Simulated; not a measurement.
# CaF6Ti, PBE +U with spin-orbit coupling: a self-consistent calculation at fixed positions

Program: an electronic-structure code (development build), plane waves with its own PAW datasets. The cell matches entry 1533036 of the Crystallography Open Database, at 0.994 times its volume per atom.

## Input

Lengths are in Å, energies in eV and positions fractional. Keys for the starting density, mixing and convergence are left out.

```yaml
crystal:
  lattice:
    - [2.879265, 1.66234, 4.701818]
    - [-2.879265, 1.66234, 4.701818]
    - [-2.879265, -4.987031, 0.0]
  atoms:
    - { symbol: Ca, position: [0.0, 0.5, 0.5] }
    - { symbol: F, position: [0.468, 0.724, 0.234] }
    - { symbol: F, position: [0.958, 0.234, 0.724] }
    - { symbol: F, position: [0.958, 0.234, 0.234] }
    - { symbol: F, position: [0.532, 0.276, 0.766] }
    - { symbol: F, position: [0.042, 0.766, 0.766] }
    - { symbol: F, position: [0.042, 0.766, 0.276] }
    - { symbol: Ti, position: [0.0, 0.0, 0.0], spin: 1, spin_axis: [-0.5, -0.86603, 0.0] }
kpoints:
  mp_grid: { grid: [5, 4, 4], shift: [0.0, 0.0, 0.0] }
magnetization:
  noncollinear: true
  spin_orbit: true
scf:
  occupations: { method: fermi_dirac, width: 0.0597 }
hamiltonian:
  pseudopotentials: { kind: paw_fr }
  xc: pbe
  hubbard:
    projectors: all-electron-ortho-atomic
    sites: [{ species: Ti, l: d, u_eff: 2.43 }]
basis:
  ecutwfc: 420
```

## Result

- Free energy: -9176.5067 eV per cell, -1147.0633 eV per atom (its zero depends on the PAW datasets)
- Energy extrapolated to zero smearing: -9176.5067 eV per cell
- Valence electrons: 64
- k-points at the start of the run: 42
- Spin: spinor wavefunctions, with every site's spin moment under 0.01 μB

Electrons near each atom are the smooth valence density's integral over a sphere (radii in Å: Ca 1.40, F 0.96, Ti 1.40). The spheres may overlap, only waves up to 11 Å⁻¹ are summed, and the values aren't ionic charges.

| Atom | Electrons |
|---|---|
| Ca 1 | 8.76 |
| F 2 | 6.73 |
| F 3 | 6.73 |
| F 4 | 6.73 |
| F 5 | 6.73 |
| F 6 | 6.73 |
| F 7 | 6.73 |
| Ti 8 | 11.77 |

Eigenvalues of the Hubbard occupation matrices (spin and orbital together):

- Ti 8 3d: 0.14 0.14 0.15 0.15 0.15 0.15 0.26 0.26 0.26 0.26

Long-wave Fourier components of the smooth valence density, as the integral over the cell of the density times exp(-iG·r), in electrons:

| h k l | d, Å | Re | Im |
|---|---|---|---|
| 0 0 1 | 4.702 | 2.08 | 0.00 |
| 0 1 0 | 4.702 | 2.08 | 0.00 |
| 1 0 -1 | 4.702 | 2.08 | 0.00 |
| 1 1 0 | 4.702 | 15.5 | 0.00 |
| 0 1 1 | 4.072 | 27.1 | 0.00 |
| 1 0 0 | 4.072 | 27.1 | 0.00 |
| 1 1 -1 | 4.072 | 27.1 | 0.00 |
| 1 -1 -1 | 2.879 | 1.49 | 0.00 |
| 1 1 1 | 2.879 | 2.35 | 0.00 |
| 0 1 -1 | 2.879 | 1.49 | 0.00 |
| 1 0 -2 | 2.879 | 1.49 | 0.00 |
| 1 2 0 | 2.879 | 2.35 | 0.00 |
| 2 1 -1 | 2.879 | 2.35 | 0.00 |
| 1 -1 0 | 2.455 | -2.31 | 0.00 |

This state isn't known to be the ground state.
